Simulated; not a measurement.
# Er2, PBE: a self-consistent calculation at fixed positions

Program: an electronic-structure code (development build), plane waves with its own PAW datasets. The cell is a known structure type with other elements put in, then strained and with its atoms displaced. It was generated, and needn't be a real material.

## Input

Lengths are in Å, energies in eV and positions fractional. Keys for the starting density, mixing and convergence are left out.

```yaml
crystal:
  lattice:
    - [1.57498, 3.101807, -0.019227]
    - [-1.710844, 3.180248, 0.053884]
    - [-0.114968, 0.031465, 5.691898]
  atoms:
    - { symbol: Er, position: [0.396375, 0.308697, 0.27919] }
    - { symbol: Er, position: [0.623979, 0.748665, 0.715156] }
kpoints:
  mp_grid: { grid: [6, 6, 3], shift: [0.0, 0.0, 0.5] }
magnetization:
  spin_polarized: false
scf:
  occupations: { method: fermi_dirac }
  lower_state_search: "off"
hamiltonian:
  pseudopotentials: { kind: paw }
  xc: pbe
basis:
  ecutwfc: 420
```

## Result

- Free energy: -24171.9350 eV per cell, -12085.9675 eV per atom (its zero depends on the PAW datasets)
- Energy extrapolated to zero smearing: -24171.4276 eV per cell
- Valence electrons: 44
- k-points at the start of the run: 56
- Spin: not polarised

Electrons near each atom are the smooth valence density's integral over a sphere (radii in Å: Er 1.40). The spheres may overlap, only waves up to 11 Å⁻¹ are summed, and the values aren't ionic charges.

| Atom | Electrons |
|---|---|
| Er 1 | 20.10 |
| Er 2 | 20.11 |

Long-wave Fourier components of the smooth valence density, as its integral over the cell times exp(-iG·r), in electrons:

| h k l | d, Å | Re | Im |
|---|---|---|---|
| 0 0 1 | 5.688 | -7.72 | -0.14 |
| 1 1 0 | 3.138 | -14.5 | 3.62 |
| 0 1 0 | 2.963 | -5.27 | 0.96 |
| 1 0 0 | 2.855 | -21.1 | 1.35 |
| 0 0 2 | 2.844 | -25.7 | -0.92 |
| 1 1 1 | 2.759 | 25.4 | -5.85 |
| 1 1 -1 | 2.737 | -19.7 | 5.28 |
| 0 1 1 | 2.675 | -24.5 | 4.02 |
| 1 0 -1 | 2.586 | 20.7 | -1.70 |
| 0 1 -1 | 2.583 | 25.6 | -5.14 |
| 1 0 1 | 2.519 | -12.6 | 0.58 |
| 1 1 2 | 2.118 | 2.71 | -0.57 |
| 1 1 -2 | 2.097 | 16.7 | -4.81 |
| 0 1 2 | 2.097 | 12.0 | -1.74 |

This state isn't known to be the ground state.
